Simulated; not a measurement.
# Rh4Dy2, PBEsol: a self-consistent calculation at fixed positions

Program: an electronic-structure code (development build), plane waves with its own PAW datasets. The cell is a known structure type with other elements put in, at an estimated volume. It was generated, and needn't be a real material.

## Input

Lengths are in Å, energies in eV and positions fractional. Keys for the starting density, mixing and convergence are left out.

```yaml
crystal:
  lattice:
    - [0.0, 3.741652, 3.741652]
    - [3.741652, 0.0, 3.741652]
    - [3.741652, 3.741652, 0.0]
  atoms:
    - { symbol: Rh, position: [0.625, 0.625, 0.625], spin: 1, spin_axis: [1.0, 0.0, 0.0] }
    - { symbol: Rh, position: [0.125, 0.625, 0.625], spin: 1, spin_axis: [-0.5, 0.86602, 0.0] }
    - { symbol: Rh, position: [0.625, 0.625, 0.125], spin: 1, spin_axis: [-0.49999, -0.86603, 0.0] }
    - { symbol: Rh, position: [0.625, 0.125, 0.625], spin: 1, spin_axis: [1.0, 1.0e-05, 0.0] }
    - { symbol: Dy, position: [0.0, 0.0, 0.0], spin: 5, spin_axis: [-0.50002, 0.86602, 0.0] }
    - { symbol: Dy, position: [0.25, 0.25, 0.25], spin: 5, spin_axis: [-0.49998, -0.86604, 0.0] }
kpoints:
  mp_grid: { grid: [4, 4, 4], shift: [0.0, 0.0, 0.0] }
magnetization:
  noncollinear: true
  spin_orbit: false
scf:
  occupations: { method: cold, width: 0.1425 }
hamiltonian:
  pseudopotentials: { kind: paw }
  xc: pbesol
basis:
  ecutwfc: 420
```

## Result

- Free energy: -46351.4732 eV per cell, -7725.2455 eV per atom (its zero depends on the PAW datasets)
- Energy extrapolated to zero smearing: -46351.4761 eV per cell
- Valence electrons: 108
- k-points at the start of the run: 36
- Spin: spinor wavefunctions
- Total spin moment of the cell: about (-9.9, 0.7, 0.0) μB

Electrons near each atom are the smooth valence density's integral over a sphere (radii in Å: Rh 1.40, Dy 1.40). The spheres may overlap, only waves up to 11 Å⁻¹ are summed, and the values aren't ionic charges. The spin moments are the program's own, under a smooth weight round each atom that overlaps its neighbours', so an atom can show some of a neighbour's spin and they needn't add up to the total.

| Atom | Electrons | Spin moment (x, y, z), μB |
|---|---|---|
| Rh 1 | 16.43 | -0.06, 0.00, 0.00 |
| Rh 2 | 16.42 | -0.06, 0.00, 0.00 |
| Rh 3 | 16.42 | -0.06, 0.00, 0.00 |
| Rh 4 | 16.42 | -0.06, 0.00, 0.00 |
| Dy 5 | 17.91 | -4.62, 0.33, 0.00 |
| Dy 6 | 17.91 | -4.62, 0.33, 0.00 |

Long-wave Fourier components of the smooth valence density, as its integral over the cell times exp(-iG·r), in electrons:

| h k l | d, Å | Re | Im |
|---|---|---|---|
| 0 0 1 | 4.321 | -3.54 | 3.54 |
| 0 1 0 | 4.321 | -3.54 | 3.54 |
| 1 0 0 | 4.321 | -3.54 | 3.54 |
| 1 1 1 | 4.321 | -3.54 | -3.54 |
| 0 1 -1 | 2.646 | 22.6 | 0.00 |
| 1 0 -1 | 2.646 | 22.6 | 0.00 |
| 1 1 2 | 2.646 | 22.6 | 0.00 |
| 1 -1 0 | 2.646 | 22.6 | 0.00 |
| 1 2 1 | 2.646 | 22.6 | 0.00 |
| 2 1 1 | 2.646 | 22.6 | 0.00 |
| 0 1 2 | 2.256 | 21.0 | 21.0 |
| 0 2 1 | 2.256 | 21.0 | 21.0 |
| 1 0 2 | 2.256 | 21.0 | 21.0 |
| 1 1 -1 | 2.256 | 21.0 | -21.0 |

This state isn't known to be the ground state. An open f shell has many self-consistent states, and a run often ends in a higher one.
